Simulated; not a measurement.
# Ni2F2Br2, r2SCAN50: a self-consistent calculation at fixed positions

Program: an electronic-structure code (development build), plane waves with its own PAW datasets. The cell is a known structure type with other elements put in, at an estimated volume. It was generated, and needn't be a real material.

## Input

Lengths are in Å, energies in eV and positions fractional. Keys for the starting density, mixing and convergence are left out.

```yaml
crystal:
  lattice:
    - [3.89214363, 0.0, 0.0]
    - [0.0, 3.31927433, 0.0]
    - [0.0, 0.0, 8.25804569]
  atoms:
    - { symbol: Ni, position: [0.0, 0.5, 0.08], spin: 2.0 }
    - { symbol: Ni, position: [0.5, 0.0, 0.92], spin: 2.0 }
    - { symbol: F, position: [0.0, 0.0, 0.95] }
    - { symbol: F, position: [0.5, 0.5, 0.05] }
    - { symbol: Br, position: [0.0, 0.0, 0.33] }
    - { symbol: Br, position: [0.5, 0.5, 0.67] }
kpoints:
  mp_grid: { grid: [5, 5, 2], shift: [0, 0, 0] }
magnetization:
  spin_polarized: true
scf:
  occupations: { method: fermi_dirac }
hamiltonian:
  pseudopotentials: { kind: paw }
  xc: r2scan50
basis:
  ecutwfc: 500
```

## Result

- Free energy: -18887.2091 eV per cell, -3147.8682 eV per atom (its zero depends on the PAW datasets)
- Energy extrapolated to zero smearing: -18887.2091 eV per cell
- Valence electrons: 64
- k-points at the start of the run: 18
- Spin: collinear
- Total spin moment of the cell: about 4.0 μB

Electrons near each atom are the smooth valence density's integral over a sphere (radii in Å: Ni 1.38, F 0.96, Br 1.40). The spheres may overlap, only waves up to 11 Å⁻¹ are summed, and the values aren't ionic charges. The spin moments are the program's own, from other spheres that don't overlap.

| Atom | Electrons | Spin moment, μB |
|---|---|---|
| Ni 1 | 17.50 | 1.77 |
| Ni 2 | 17.50 | 1.77 |
| F 3 | 6.89 | 0.08 |
| F 4 | 6.89 | 0.08 |
| Br 5 | 6.10 | 0.10 |
| Br 6 | 6.10 | 0.10 |

Long-wave Fourier components of the smooth valence density, as its integral over the cell times exp(-iG·r), in electrons:

| h k l | d, Å | Re | Im |
|---|---|---|---|
| 0 0 1 | 8.258 | 36.6 | 0.00 |
| 0 0 2 | 4.129 | 20.9 | 0.00 |
| 1 0 1 | 3.521 | 0.00 | -16.7 |
| 1 0 -1 | 3.521 | 0.00 | 16.7 |
| 0 1 1 | 3.080 | 0.00 | 11.1 |
| 0 1 -1 | 3.080 | 0.00 | -11.1 |
| 1 0 2 | 2.832 | 0.00 | -11.8 |
| 1 0 -2 | 2.832 | 0.00 | 11.8 |
| 0 0 3 | 2.753 | 12.5 | 0.00 |
| 0 1 2 | 2.587 | 0.00 | 30.3 |
| 0 1 -2 | 2.587 | 0.00 | -30.3 |
| 1 1 0 | 2.526 | -10.9 | 0.00 |
| 1 -1 0 | 2.526 | -10.9 | 0.00 |
| 1 1 1 | 2.415 | -13.4 | 0.00 |

This state isn't known to be the ground state.
